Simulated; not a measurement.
# K2Cs2Cd2Se6, PBE: a self-consistent calculation at fixed positions

Program: an electronic-structure code (development build), plane waves with its own PAW datasets. The cell is a known structure type with other elements put in, at an estimated volume. It was generated, and needn't be a real material.

## Input

Lengths are in Å, energies in eV and positions fractional. Keys for the starting density, mixing and convergence are left out.

```yaml
crystal:
  lattice:
    - [4.379852, 0.0, 0.0]
    - [2.189926, -8.103811, 0.0]
    - [0.0, 0.0, -11.419308]
  atoms:
    - { symbol: K, position: [0.0, 0.0, 0.0] }
    - { symbol: K, position: [0.0, 0.0, 0.5] }
    - { symbol: Cs, position: [0.74231, 0.51538, 0.75] }
    - { symbol: Cs, position: [0.25769, 0.48462, 0.25] }
    - { symbol: Cd, position: [0.45829, 0.08342, 0.75] }
    - { symbol: Cd, position: [0.54171, 0.91658, 0.25] }
    - { symbol: Se, position: [0.37863, 0.24274, 0.95287] }
    - { symbol: Se, position: [0.62137, 0.75726, 0.45287] }
    - { symbol: Se, position: [0.62137, 0.75726, 0.04713] }
    - { symbol: Se, position: [0.37863, 0.24274, 0.54713] }
    - { symbol: Se, position: [0.0596, 0.8808, 0.75] }
    - { symbol: Se, position: [0.9404, 0.1192, 0.25] }
kpoints:
  mp_grid: { grid: [4, 3, 2], shift: [0.0, 0.0, 0.0] }
magnetization:
  spin_polarized: false
scf:
  occupations: { method: fermi_dirac, width: 0.1087 }
  lower_state_search: "off"
hamiltonian:
  pseudopotentials: { kind: paw }
  xc: pbe
basis:
  ecutwfc: 420
```

## Result

- Free energy: -63746.6081 eV per cell, -5312.2173 eV per atom (its zero depends on the PAW datasets)
- Energy extrapolated to zero smearing: -63746.3381 eV per cell
- Valence electrons: 172
- k-points at the start of the run: 14
- Spin: not polarised

Electrons near each atom are the smooth valence density's integral over a sphere (radii in Å: K 1.40, Cs 1.40, Cd 1.40, Se 1.40). The spheres may overlap, only waves up to 11 Å⁻¹ are summed, and the values aren't ionic charges.

| Atom | Electrons |
|---|---|
| K 1 | 7.97 |
| K 2 | 7.97 |
| Cs 3 | 6.67 |
| Cs 4 | 6.67 |
| Cd 5 | 18.73 |
| Cd 6 | 18.73 |
| Se 7 | 14.85 |
| Se 8 | 14.85 |
| Se 9 | 14.85 |
| Se 10 | 14.85 |
| Se 11 | 14.92 |
| Se 12 | 14.92 |

Long-wave Fourier components of the smooth valence density, as its integral over the cell times exp(-iG·r), in electrons:

| h k l | d, Å | Re | Im |
|---|---|---|---|
| 0 1 0 | 8.104 | 58.6 | 0.00 |
| 0 1 1 | 6.609 | 14.0 | 0.00 |
| 0 1 -1 | 6.609 | -14.0 | 0.00 |
| 0 0 2 | 5.710 | -14.1 | 0.00 |
| 0 1 2 | 4.668 | -22.1 | 0.00 |
| 0 1 -2 | 4.668 | -22.1 | 0.00 |
| 1 0 0 | 4.228 | -31.9 | 0.00 |
| 1 1 0 | 4.228 | -31.9 | 0.00 |
| 0 2 0 | 4.052 | -11.5 | 0.00 |
| 1 0 1 | 3.965 | 18.4 | 0.00 |
| 1 0 -1 | 3.965 | -18.4 | 0.00 |
| 1 1 1 | 3.965 | -18.4 | 0.00 |
| 1 1 -1 | 3.965 | 18.4 | 0.00 |
| 0 2 1 | 3.819 | 4.72 | 0.00 |

This state isn't known to be the ground state.
